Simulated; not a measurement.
# F6NbRb, a composed functional: a self-consistent calculation at fixed positions

Program: an electronic-structure code (development build), plane waves with its own PAW datasets. The cell is a known structure type with other elements put in, at an estimated volume. It was generated, and needn't be a real material.

## Input

Lengths are in Å, energies in eV and positions fractional. Keys for the starting density, mixing and convergence are left out.

```yaml
crystal:
  lattice:
    - [0.0, 4.396148, 4.396148]
    - [4.396148, 0.0, 4.396148]
    - [4.396148, 4.396148, 0.0]
  atoms:
    - { symbol: F, position: [0.24491, 0.24491, 0.75509] }
    - { symbol: F, position: [0.75509, 0.75509, 0.24491] }
    - { symbol: F, position: [0.75509, 0.24491, 0.24491] }
    - { symbol: F, position: [0.24491, 0.75509, 0.75509] }
    - { symbol: F, position: [0.24491, 0.75509, 0.24491] }
    - { symbol: F, position: [0.75509, 0.24491, 0.75509] }
    - { symbol: Nb, position: [0.5, 0.5, 0.5] }
    - { symbol: Rb, position: [0.0, 0.0, 0.0] }
kpoints:
  mp_grid: { grid: [4, 4, 4], shift: [0.0, 0.0, 0.0] }
magnetization:
  spin_polarized: false
scf:
  occupations: { method: gaussian, width: 0.2987 }
  lower_state_search: "off"
hamiltonian:
  pseudopotentials: { kind: paw }
  xc: { exchange: { rpw86: 0.23, b88: 0.77 }, correlation: pbe }
basis:
  ecutwfc: 420
```

## Result

- Free energy: -12723.8980 eV per cell, -1590.4872 eV per atom (its zero depends on the PAW datasets)
- Energy extrapolated to zero smearing: -12723.8979 eV per cell
- Valence electrons: 64
- k-points at the start of the run: 8
- Spin: not polarised

Electrons near each atom are the smooth valence density's integral over a sphere (radii in Å: F 0.96, Nb 1.40, Rb 1.40). The spheres may overlap, only waves up to 11 Å⁻¹ are summed, and the values aren't ionic charges.

| Atom | Electrons |
|---|---|
| F 1 | 6.63 |
| F 2 | 6.63 |
| F 3 | 6.63 |
| F 4 | 6.63 |
| F 5 | 6.63 |
| F 6 | 6.63 |
| Nb 7 | 10.50 |
| Rb 8 | 8.06 |

Long-wave Fourier components of the smooth valence density, as the integral over the cell of the density times exp(-iG·r), in electrons:

| h k l | d, Å | Re | Im |
|---|---|---|---|
| 0 0 1 | 5.076 | -1.57 | 0.00 |
| 0 1 0 | 5.076 | -1.57 | 0.00 |
| 1 0 0 | 5.076 | -1.57 | 0.00 |
| 1 1 1 | 5.076 | -1.57 | 0.00 |
| 0 1 1 | 4.396 | 27.4 | 0.00 |
| 1 0 1 | 4.396 | 27.4 | 0.00 |
| 1 1 0 | 4.396 | 27.4 | 0.00 |
| 0 1 2 | 2.651 | -2.44 | 0.00 |
| 0 2 1 | 2.651 | -2.44 | 0.00 |
| 1 0 2 | 2.651 | -2.44 | 0.00 |
| 1 1 -1 | 2.651 | -2.44 | 0.00 |
| 1 2 0 | 2.651 | -2.44 | 0.00 |
| 1 2 2 | 2.651 | -2.44 | 0.00 |
| 1 -1 1 | 2.651 | -2.44 | 0.00 |

This state isn't known to be the ground state.
